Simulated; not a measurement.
# Ti2As2Te2, HSE06: a self-consistent calculation at fixed positions

Program: an electronic-structure code (development build), plane waves with its own PAW datasets. The cell is strained, with displaced atoms. It was generated, and needn't be a real material.

## Input

Lengths are in Å, energies in eV and positions fractional. Keys for the starting density, mixing and convergence are left out.

```yaml
crystal:
  lattice:
    - [-0.001667, 5.272928, 0.001763]
    - [3.590561, -0.001135, 0.001088]
    - [1.792498, 2.633748, -6.422749]
  atoms:
    - { symbol: Ti, position: [0.063196, 0.642359, 0.784054] }
    - { symbol: Ti, position: [0.858417, 0.390908, 0.273563] }
    - { symbol: As, position: [0.238105, 0.952789, 0.046068] }
    - { symbol: As, position: [0.767939, 0.996137, 0.993402] }
    - { symbol: Te, position: [0.299295, 0.306643, 0.399742] }
    - { symbol: Te, position: [0.740234, 0.738005, 0.557092] }
kpoints:
  mp_grid: { grid: [2, 3, 2], shift: [0, 0, 0] }
magnetization:
  spin_polarized: false
scf:
  occupations: { method: fermi_dirac }
hamiltonian:
  pseudopotentials: { kind: paw }
  xc: hse06
basis:
  ecutwfc: 420
```

## Result

The hybrid ran on the mesh above. Its free energy and density were then corrected to a 4×5×3 mesh, by adding the change that a PBE run showed between the two meshes.

- Free energy: -28684.1244 eV per cell, -4780.6874 eV per atom (its zero depends on the PAW datasets)
- Valence electrons: 86
- k-points at the start of the run: 8
- Spin: not polarised

Electrons near each atom are the smooth valence density's integral over a sphere (radii in Å: Ti 1.40, As 1.40, Te 1.40). The spheres may overlap, only waves up to 11 Å⁻¹ are summed, and the values aren't ionic charges.

| Atom | Electrons |
|---|---|
| Ti 1 | 10.86 |
| Ti 2 | 11.12 |
| As 3 | 14.08 |
| As 4 | 14.28 |
| Te 5 | 14.18 |
| Te 6 | 14.34 |

Long-wave Fourier components of the smooth valence density, as its integral over the cell times exp(-iG·r), in electrons:

| h k l | d, Å | Re | Im |
|---|---|---|---|
| 0 0 1 | 6.424 | 2.82 | -6.75 |
| 1 0 0 | 4.879 | 12.7 | 4.36 |
| 1 0 1 | 4.877 | 2.50 | 0.88 |
| 0 1 0 | 3.459 | 5.68 | 5.26 |
| 0 1 1 | 3.458 | 4.75 | 4.23 |
| 1 0 -1 | 3.325 | 9.79 | -6.38 |
| 1 0 2 | 3.323 | -2.10 | 4.86 |
| 0 0 2 | 3.212 | 15.6 | 3.49 |
| 1 -1 0 | 2.969 | 4.52 | -4.51 |
| 1 1 1 | 2.967 | 5.45 | -1.76 |
| 0 1 -1 | 2.752 | 37.3 | 2.67 |
| 0 1 2 | 2.751 | 38.2 | -3.96 |
| 1 -1 1 | 2.695 | -16.6 | -0.76 |
| 1 -1 -1 | 2.695 | -14.8 | 0.36 |

This state isn't known to be the ground state.
